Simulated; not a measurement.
# S8Y4K2Cu2, a composed functional: a self-consistent calculation at fixed positions

Program: an electronic-structure code (development build), plane waves with its own PAW datasets. The cell matches entry 1533259 of the Crystallography Open Database, at 0.967 times its volume per atom.

## Input

Lengths are in Å, energies in eV and positions fractional. Keys for the starting density, mixing and convergence are left out.

```yaml
crystal:
  lattice:
    - [1.95187135, 6.59853659, 0.0]
    - [1.95187135, -6.59853659, 0.0]
    - [0.0, 0.0, -13.51649278]
  atoms:
    - { symbol: S, position: [0.26425, 0.73575, 0.38935] }
    - { symbol: S, position: [0.73575, 0.26425, 0.88935] }
    - { symbol: S, position: [0.73575, 0.26425, 0.61065] }
    - { symbol: S, position: [0.26425, 0.73575, 0.11065] }
    - { symbol: "Y", position: [0.36578, 0.63422, 0.93685] }
    - { symbol: "Y", position: [0.63422, 0.36578, 0.43685] }
    - { symbol: "Y", position: [0.63422, 0.36578, 0.06315] }
    - { symbol: "Y", position: [0.36578, 0.63422, 0.56315] }
    - { symbol: S, position: [0.0, 0.0, 0.0] }
    - { symbol: S, position: [0.0, 0.0, 0.5] }
    - { symbol: K, position: [0.11015, 0.88985, 0.75] }
    - { symbol: K, position: [0.88985, 0.11015, 0.25] }
    - { symbol: S, position: [0.43252, 0.56748, 0.75] }
    - { symbol: S, position: [0.56748, 0.43252, 0.25] }
    - { symbol: Cu, position: [0.83744, 0.16256, 0.75] }
    - { symbol: Cu, position: [0.16256, 0.83744, 0.25] }
kpoints:
  mp_grid: { grid: [5, 5, 2], shift: [0.5, 0.5, 0.5] }
magnetization:
  spin_polarized: false
scf:
  occupations: { method: fermi_dirac }
  lower_state_search: "off"
hamiltonian:
  pseudopotentials: { kind: paw }
  xc: { exchange: { slater: 0.27, b88: 0.73 }, correlation: pbe }
basis:
  ecutwfc: 420
```

## Result

- Free energy: -38690.1320 eV per cell, -2418.1332 eV per atom (its zero depends on the PAW datasets)
- Energy extrapolated to zero smearing: -38690.1305 eV per cell
- Valence electrons: 148
- k-points at the start of the run: 9
- Spin: not polarised

Electrons near each atom are the smooth valence density's integral over a sphere (radii in Å: S 1.32, Y 1.40, K 1.40, Cu 1.40). The spheres may overlap, only waves up to 11 Å⁻¹ are summed, and the values aren't ionic charges.

| Atom | Electrons |
|---|---|
| S 1 | 5.48 |
| S 2 | 5.48 |
| S 3 | 5.48 |
| S 4 | 5.48 |
| Y 5 | 8.92 |
| Y 6 | 8.92 |
| Y 7 | 8.92 |
| Y 8 | 8.92 |
| S 9 | 5.38 |
| S 10 | 5.38 |
| K 11 | 7.86 |
| K 12 | 7.86 |
| S 13 | 5.49 |
| S 14 | 5.49 |
| Cu 15 | 18.83 |
| Cu 16 | 18.83 |

Long-wave Fourier components of the smooth valence density, as its integral over the cell times exp(-iG·r), in electrons:

| h k l | d, Å | Re | Im |
|---|---|---|---|
| 0 0 2 | 6.758 | -22.0 | 0.00 |
| 1 -1 0 | 6.598 | -20.7 | 0.00 |
| 1 -1 1 | 5.930 | -35.1 | 0.00 |
| 1 -1 -1 | 5.930 | 35.1 | 0.00 |
| 1 -1 2 | 4.721 | 10.1 | 0.00 |
| 1 -1 -2 | 4.721 | 10.1 | 0.00 |
| 1 0 0 | 3.743 | 7.96 | 0.00 |
| 0 1 0 | 3.743 | 7.96 | 0.00 |
| 1 -1 3 | 3.721 | 0.19 | 0.00 |
| 1 -1 -3 | 3.721 | -0.19 | 0.00 |
| 1 0 1 | 3.608 | -17.9 | 0.00 |
| 1 0 -1 | 3.608 | 17.9 | 0.00 |
| 0 1 1 | 3.608 | 17.9 | 0.00 |
| 0 1 -1 | 3.608 | -17.9 | 0.00 |

This state isn't known to be the ground state.
